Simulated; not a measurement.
# BCl4, a composed functional: a self-consistent calculation at fixed positions

Program: an electronic-structure code (development build), plane waves with its own PAW datasets. The system is an isolated atom, molecule or cluster in a periodic box.

## Input

Lengths are in Å, energies in eV and positions fractional. Keys for the starting density, mixing and convergence are left out.

```yaml
crystal:
  lattice:
    - [9.860711, 0.0, 0.0]
    - [0.0, 9.860711, 0.0]
    - [0.0, 0.0, 9.860711]
  atoms:
    - { symbol: B, position: [0.5, 0.5, 0.5] }
    - { symbol: Cl, position: [0.607039424, 0.607039424, 0.607039424] }
    - { symbol: Cl, position: [0.607039424, 0.392960576, 0.392960576] }
    - { symbol: Cl, position: [0.392960576, 0.607039424, 0.392960576] }
    - { symbol: Cl, position: [0.392960576, 0.392960576, 0.607039424] }
kpoints:
  mp_grid: { grid: [1, 1, 1], shift: [0.0, 0.0, 0.0] }
magnetization:
  spin_polarized: true
scf:
  occupations: { method: gaussian, width: 0.0721 }
hamiltonian:
  pseudopotentials: { kind: paw }
  xc: { exchange: r2scan, correlation: pbesol }
basis:
  ecutwfc: 500
```

## Result

- Free energy: -4506.4738 eV per cell, -901.2948 eV per atom (its zero depends on the PAW datasets)
- Energy extrapolated to zero smearing: -4506.4460 eV per cell
- Valence electrons: 31
- k-points at the start of the run: 1
- Spin: collinear
- Total spin moment of the cell: about -1.0 μB

Electrons near each atom are the smooth valence density's integral over a sphere (radii in Å: B 1.15, Cl 1.28). The spheres may overlap, only waves up to 11 Å⁻¹ are summed, and the values aren't ionic charges. The spin moments are the program's own, from other spheres that don't overlap.

| Atom | Electrons | Spin moment, μB |
|---|---|---|
| B 1 | 3.50 | 0.01 |
| Cl 2 | 6.27 | -0.13 |
| Cl 3 | 6.27 | -0.13 |
| Cl 4 | 6.27 | -0.13 |
| Cl 5 | 6.27 | -0.13 |

Long-wave Fourier components of the smooth valence density, as its integral over the cell times exp(-iG·r), in electrons:

| h k l | d, Å | Re | Im |
|---|---|---|---|
| 0 0 1 | 9.861 | -23.2 | 0.00 |
| 0 1 0 | 9.861 | -23.2 | 0.00 |
| 1 0 0 | 9.861 | -23.2 | 0.00 |
| 0 1 1 | 6.973 | 17.5 | 0.00 |
| 0 1 -1 | 6.973 | 17.5 | 0.00 |
| 1 0 1 | 6.973 | 17.5 | 0.00 |
| 1 0 -1 | 6.973 | 17.5 | 0.00 |
| 1 1 0 | 6.973 | 17.5 | 0.00 |
| 1 -1 0 | 6.973 | 17.5 | 0.00 |
| 1 1 1 | 5.693 | -13.2 | -5.48 |
| 1 1 -1 | 5.693 | -13.2 | 5.48 |
| 1 -1 1 | 5.693 | -13.2 | 5.48 |
| 1 -1 -1 | 5.693 | -13.2 | -5.48 |
| 0 0 2 | 4.930 | 6.94 | 0.00 |

This state isn't known to be the ground state.
